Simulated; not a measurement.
# LuSi2Ru2, a composed functional: a self-consistent calculation at fixed positions

Program: an electronic-structure code (development build), plane waves with its own PAW datasets. The cell is strained, with displaced atoms. It was generated, and needn't be a real material.

## Input

Lengths are in Å, energies in eV and positions fractional. Keys for the starting density, mixing and convergence are left out.

```yaml
crystal:
  lattice:
    - [0.005504, 4.269127, -0.001182]
    - [4.294627, 0.005504, 0.063604]
    - [2.077653, 2.138662, -4.823998]
  atoms:
    - { symbol: Lu, position: [0.98766, 0.002045, 0.972911] }
    - { symbol: Si, position: [0.388796, 0.381951, 0.227787] }
    - { symbol: Si, position: [0.64394, 0.651547, 0.745947] }
    - { symbol: Ru, position: [0.778317, 0.268392, 0.50206] }
    - { symbol: Ru, position: [0.251194, 0.773845, 0.490845] }
kpoints:
  mp_grid: { grid: [5, 5, 4], shift: [0.5, 0.5, 0.5] }
magnetization:
  spin_polarized: false
scf:
  occupations: { method: fermi_dirac }
  lower_state_search: "off"
hamiltonian:
  pseudopotentials: { kind: paw }
  xc:
    exchange: { pbe: { weight: 1.0, kappa: 1.231, mu: 0.1392 } }
    correlation: lda
basis:
  ecutwfc: 420
```

## Result

- Free energy: -27727.2693 eV per cell, -5545.4539 eV per atom (its zero depends on the PAW datasets)
- Energy extrapolated to zero smearing: -27727.2210 eV per cell
- Valence electrons: 65
- k-points at the start of the run: 50
- Spin: not polarised

Electrons near each atom are the smooth valence density's integral over a sphere (radii in Å: Lu 1.40, Si 1.40, Ru 1.40). The spheres may overlap, only waves up to 11 Å⁻¹ are summed, and the values aren't ionic charges.

| Atom | Electrons |
|---|---|
| Lu 1 | 22.77 |
| Si 2 | 3.70 |
| Si 3 | 3.83 |
| Ru 4 | 15.27 |
| Ru 5 | 15.27 |

Long-wave Fourier components of the smooth valence density, as its integral over the cell times exp(-iG·r), in electrons:

| h k l | d, Å | Re | Im |
|---|---|---|---|
| 0 0 1 | 4.854 | -5.16 | 3.03 |
| 0 1 0 | 3.970 | 17.5 | -0.02 |
| 1 0 1 | 3.909 | 13.2 | 5.08 |
| 1 0 0 | 3.907 | 18.8 | 1.63 |
| 0 1 1 | 3.884 | 16.7 | 3.10 |
| 1 1 1 | 3.031 | -0.08 | 7.72 |
| 1 -1 0 | 3.023 | -0.02 | 0.78 |
| 0 1 -1 | 2.622 | 15.6 | -2.91 |
| 1 1 0 | 2.595 | 31.7 | -2.68 |
| 1 -1 1 | 2.591 | 31.6 | 5.05 |
| 1 0 2 | 2.579 | 17.5 | 6.23 |
| 1 0 -1 | 2.578 | 15.5 | -1.50 |
| 0 1 2 | 2.548 | 14.4 | 5.08 |
| 1 1 2 | 2.547 | 30.3 | 3.14 |

This state isn't known to be the ground state.
